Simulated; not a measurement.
# O2, PBE: a self-consistent calculation at fixed positions

Program: an electronic-structure code (development build), plane waves with its own PAW datasets. The system is an isolated atom, molecule or cluster in a periodic box.

## Input

Lengths are in Å, energies in eV and positions fractional. Keys for the starting density, mixing and convergence are left out.

```yaml
crystal:
  lattice:
    - [9.87284, 0.0, 0.0]
    - [0.0, 8.387379, 0.0]
    - [0.0, 0.0, 9.474868]
  atoms:
    - { symbol: O, position: [0.930908, 0.250338, 0.01538] }
    - { symbol: O, position: [0.838955, 0.308533, 0.101303] }
kpoints:
  mp_grid: { grid: [1, 1, 1], shift: [0.0, 0.0, 0.0] }
magnetization:
  spin_polarized: false
scf:
  occupations: { method: fermi_dirac }
  lower_state_search: "off"
hamiltonian:
  pseudopotentials: { kind: paw }
  xc: pbe
basis:
  ecutwfc: 420
```

## Result

- Free energy: -1128.8276 eV per cell, -564.4138 eV per atom (its zero depends on the PAW datasets)
- Energy extrapolated to zero smearing: -1128.6890 eV per cell
- Valence electrons: 12
- k-points at the start of the run: 1
- Spin: not polarised

Electrons near each atom are the smooth valence density's integral over a sphere (radii in Å: O 0.95). The spheres may overlap, only waves up to 11 Å⁻¹ are summed, and the values aren't ionic charges.

| Atom | Electrons |
|---|---|
| O 1 | 5.59 |
| O 2 | 5.59 |

Long-wave Fourier components of the smooth valence density, as its integral over the cell times exp(-iG·r), in electrons:

| h k l | d, Å | Re | Im |
|---|---|---|---|
| 1 0 0 | 9.873 | 8.32 | 7.34 |
| 0 0 1 | 9.475 | 10.4 | -3.99 |
| 0 1 0 | 8.387 | -2.06 | -11.0 |
| 1 0 1 | 6.836 | 10.4 | 3.89 |
| 1 0 -1 | 6.836 | 4.37 | 8.37 |
| 1 1 0 | 6.392 | 5.62 | -9.42 |
| 1 -1 0 | 6.392 | -7.74 | 6.04 |
| 0 1 1 | 6.280 | -5.18 | -8.42 |
| 0 1 -1 | 6.280 | 1.98 | -10.8 |
| 1 1 1 | 5.299 | 1.79 | -10.3 |
| 1 1 -1 | 5.299 | 7.77 | -6.11 |
| 1 -1 1 | 5.299 | -5.36 | 8.92 |
| 1 -1 -1 | 5.299 | -7.47 | 2.28 |
| 2 0 0 | 4.936 | 1.09 | 8.67 |

This state isn't known to be the ground state.
